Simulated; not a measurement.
# PCuZr, PBE: a self-consistent calculation at fixed positions

Program: an electronic-structure code (development build), plane waves with its own PAW datasets. The cell is a known structure type with other elements put in, at an estimated volume. It was generated, and needn't be a real material.

## Input

Lengths are in Å, energies in eV and positions fractional. Keys for the starting density, mixing and convergence are left out.

```yaml
crystal:
  lattice:
    - [1.893954, 3.280424, 0.0]
    - [-1.893954, 3.280424, 0.0]
    - [0.0, 0.0, 6.142014]
  atoms:
    - { symbol: P, position: [0.3333, 0.3334, 0.226] }
    - { symbol: Cu, position: [0.3333, 0.3334, 0.631] }
    - { symbol: Zr, position: [0.0, 0.0, 0.0] }
kpoints:
  mp_grid: { grid: [6, 6, 3], shift: [0.0, 0.0, 0.0] }
magnetization:
  spin_polarized: false
scf:
  occupations: { method: fermi_dirac }
  lower_state_search: "off"
hamiltonian:
  pseudopotentials: { kind: paw }
  xc: pbe
basis:
  ecutwfc: 420
```

## Result

- Free energy: -11564.6402 eV per cell, -3854.8801 eV per atom (its zero depends on the PAW datasets)
- Energy extrapolated to zero smearing: -11564.6244 eV per cell
- Valence electrons: 36
- k-points at the start of the run: 34
- Spin: not polarised

Electrons near each atom are the smooth valence density's integral over a sphere (radii in Å: P 1.39, Cu 1.40, Zr 1.40). The spheres may overlap, only waves up to 11 Å⁻¹ are summed, and the values aren't ionic charges.

| Atom | Electrons |
|---|---|
| P 1 | 4.57 |
| Cu 2 | 18.18 |
| Zr 3 | 9.92 |

Long-wave Fourier components of the smooth valence density, as its integral over the cell times exp(-iG·r), in electrons:

| h k l | d, Å | Re | Im |
|---|---|---|---|
| 0 0 1 | 6.142 | -1.63 | 9.00 |
| 0 1 0 | 3.280 | -2.24 | -15.0 |
| 1 0 0 | 3.280 | -2.23 | -15.0 |
| 1 1 0 | 3.280 | -2.23 | 15.0 |
| 0 0 2 | 3.071 | 3.04 | -15.3 |
| 0 1 1 | 2.894 | 18.0 | 3.61 |
| 0 1 -1 | 2.894 | 2.60 | 12.6 |
| 1 0 1 | 2.894 | 18.0 | 3.62 |
| 1 0 -1 | 2.894 | 2.60 | 12.6 |
| 1 1 1 | 2.894 | 2.60 | -12.6 |
| 1 1 -1 | 2.894 | 18.0 | -3.62 |
| 0 1 2 | 2.242 | -6.12 | 7.60 |
| 0 1 -2 | 2.242 | 15.7 | -4.99 |
| 1 0 2 | 2.242 | -6.12 | 7.60 |

This state isn't known to be the ground state.
